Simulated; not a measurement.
# SrNiO3, BLYP: a self-consistent calculation at fixed positions

Program: an electronic-structure code (development build), plane waves with its own PAW datasets. The cell is a known structure type with other elements put in, at an estimated volume. It was generated, and needn't be a real material.

## Input

Lengths are in Å, energies in eV and positions fractional. Keys for the starting density, mixing and convergence are left out.

```yaml
crystal:
  lattice:
    - [3.80657419, 0.0, 0.0]
    - [0.0, 3.80657419, 0.0]
    - [0.0, 0.0, 3.80657419]
  atoms:
    - { symbol: Sr, position: [0.5, 0.5, 0.5] }
    - { symbol: Ni, position: [0.0, 0.0, 0.0] }
    - { symbol: O, position: [0.5, 0.0, 0.0] }
    - { symbol: O, position: [0.0, 0.5, 0.0] }
    - { symbol: O, position: [0.0, 0.0, 0.5] }
kpoints:
  mp_grid: { grid: [5, 5, 5], shift: [0.5, 0.5, 0.5] }
magnetization:
  spin_polarized: false
scf:
  occupations: { method: gaussian, width: 0.0357 }
  lower_state_search: "off"
hamiltonian:
  pseudopotentials: { kind: paw }
  xc: blyp
basis:
  ecutwfc: 420
```

## Result

- Free energy: -11113.2753 eV per cell, -2222.6551 eV per atom (its zero depends on the PAW datasets)
- Energy extrapolated to zero smearing: -11113.2726 eV per cell
- Valence electrons: 46
- k-points at the start of the run: 10
- Spin: not polarised

Electrons near each atom are the smooth valence density's integral over a sphere (radii in Å: Sr 1.40, Ni 1.38, O 0.95). The spheres may overlap, only waves up to 11 Å⁻¹ are summed, and the values aren't ionic charges.

| Atom | Electrons |
|---|---|
| Sr 1 | 8.12 |
| Ni 2 | 18.67 |
| O 3 | 5.64 |
| O 4 | 5.64 |
| O 5 | 5.64 |

Long-wave Fourier components of the smooth valence density, as its integral over the cell times exp(-iG·r), in electrons:

| h k l | d, Å | Re | Im |
|---|---|---|---|
| 0 0 1 | 3.807 | 13.8 | 0.00 |
| 0 1 0 | 3.807 | 13.8 | 0.00 |
| 1 0 0 | 3.807 | 13.8 | 0.00 |
| 0 1 1 | 2.692 | 12.5 | 0.00 |
| 0 1 -1 | 2.692 | 12.5 | 0.00 |
| 1 0 1 | 2.692 | 12.5 | 0.00 |
| 1 0 -1 | 2.692 | 12.5 | 0.00 |
| 1 1 0 | 2.692 | 12.5 | 0.00 |
| 1 -1 0 | 2.692 | 12.5 | 0.00 |
| 1 1 1 | 2.198 | -1.87 | 0.00 |
| 1 1 -1 | 2.198 | -1.87 | 0.00 |
| 1 -1 1 | 2.198 | -1.87 | 0.00 |
| 1 -1 -1 | 2.198 | -1.87 | 0.00 |
| 0 0 2 | 1.903 | 20.4 | 0.00 |

This state isn't known to be the ground state.
